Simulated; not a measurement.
# Si4O8, a composed functional: a self-consistent calculation at fixed positions

Program: an electronic-structure code (development build), plane waves with its own PAW datasets. The cell matches entry 9017337 of the Crystallography Open Database, at 1.028 times its volume per atom.

## Input

Lengths are in Å, energies in eV and positions fractional. Keys for the starting density, mixing and convergence are left out.

```yaml
crystal:
  lattice:
    - [4.41833671, 2.54025721, 0.0]
    - [4.41833671, -2.54025721, 0.0]
    - [0.0, 0.0, -8.28850071]
  atoms:
    - { symbol: Si, position: [0.7131, 0.6213, 0.8123] }
    - { symbol: Si, position: [0.2869, 0.3787, 0.3123] }
    - { symbol: Si, position: [0.6213, 0.7131, 0.1877] }
    - { symbol: Si, position: [0.3787, 0.2869, 0.6877] }
    - { symbol: O, position: [0.3315, 0.3315, 0.5] }
    - { symbol: O, position: [0.6685, 0.6685, 0.0] }
    - { symbol: O, position: [0.5587, 0.4413, 0.75] }
    - { symbol: O, position: [0.4413, 0.5587, 0.25] }
    - { symbol: O, position: [0.5661, 0.9383, 0.7271] }
    - { symbol: O, position: [0.4339, 0.0617, 0.2271] }
    - { symbol: O, position: [0.9383, 0.5661, 0.2729] }
    - { symbol: O, position: [0.0617, 0.4339, 0.7729] }
kpoints:
  mp_grid: { grid: [4, 4, 2], shift: [0.0, 0.0, 0.0] }
magnetization:
  spin_polarized: false
scf:
  occupations: { method: gaussian, width: 0.2479 }
  lower_state_search: "off"
hamiltonian:
  pseudopotentials: { kind: paw }
  xc: { exchange: r2scan, correlation: pbesol }
basis:
  ecutwfc: 500
```

## Result

- Free energy: -7140.3284 eV per cell, -595.0274 eV per atom (its zero depends on the PAW datasets)
- Energy extrapolated to zero smearing: -7140.3284 eV per cell
- Valence electrons: 64
- k-points at the start of the run: 14
- Spin: not polarised

Electrons near each atom are the smooth valence density's integral over a sphere (radii in Å: Si 1.40, O 0.95). The spheres may overlap, only waves up to 11 Å⁻¹ are summed, and the values aren't ionic charges.

| Atom | Electrons |
|---|---|
| Si 1 | 8.23 |
| Si 2 | 8.23 |
| Si 3 | 8.23 |
| Si 4 | 8.23 |
| O 5 | 6.11 |
| O 6 | 6.11 |
| O 7 | 6.13 |
| O 8 | 6.13 |
| O 9 | 6.12 |
| O 10 | 6.12 |
| O 11 | 6.12 |
| O 12 | 6.12 |

Long-wave Fourier components of the smooth valence density, as its integral over the cell times exp(-iG·r), in electrons:

| h k l | d, Å | Re | Im |
|---|---|---|---|
| 1 1 0 | 4.418 | -20.2 | 0.00 |
| 0 1 0 | 4.404 | -18.8 | 0.00 |
| 1 0 0 | 4.404 | -18.8 | 0.00 |
| 0 0 2 | 4.144 | -25.2 | 0.00 |
| 1 1 1 | 3.899 | 0.00 | -11.0 |
| 1 1 -1 | 3.899 | 0.00 | -11.0 |
| 0 1 1 | 3.889 | 4.81 | 9.83 |
| 0 1 -1 | 3.889 | -4.81 | 9.83 |
| 1 0 1 | 3.889 | -4.81 | 9.83 |
| 1 0 -1 | 3.889 | 4.81 | 9.83 |
| 1 1 2 | 3.023 | 4.88 | 0.00 |
| 1 1 -2 | 3.023 | 4.88 | 0.00 |
| 0 1 2 | 3.018 | 5.13 | -5.42 |
| 0 1 -2 | 3.018 | 5.13 | 5.42 |

This state isn't known to be the ground state.
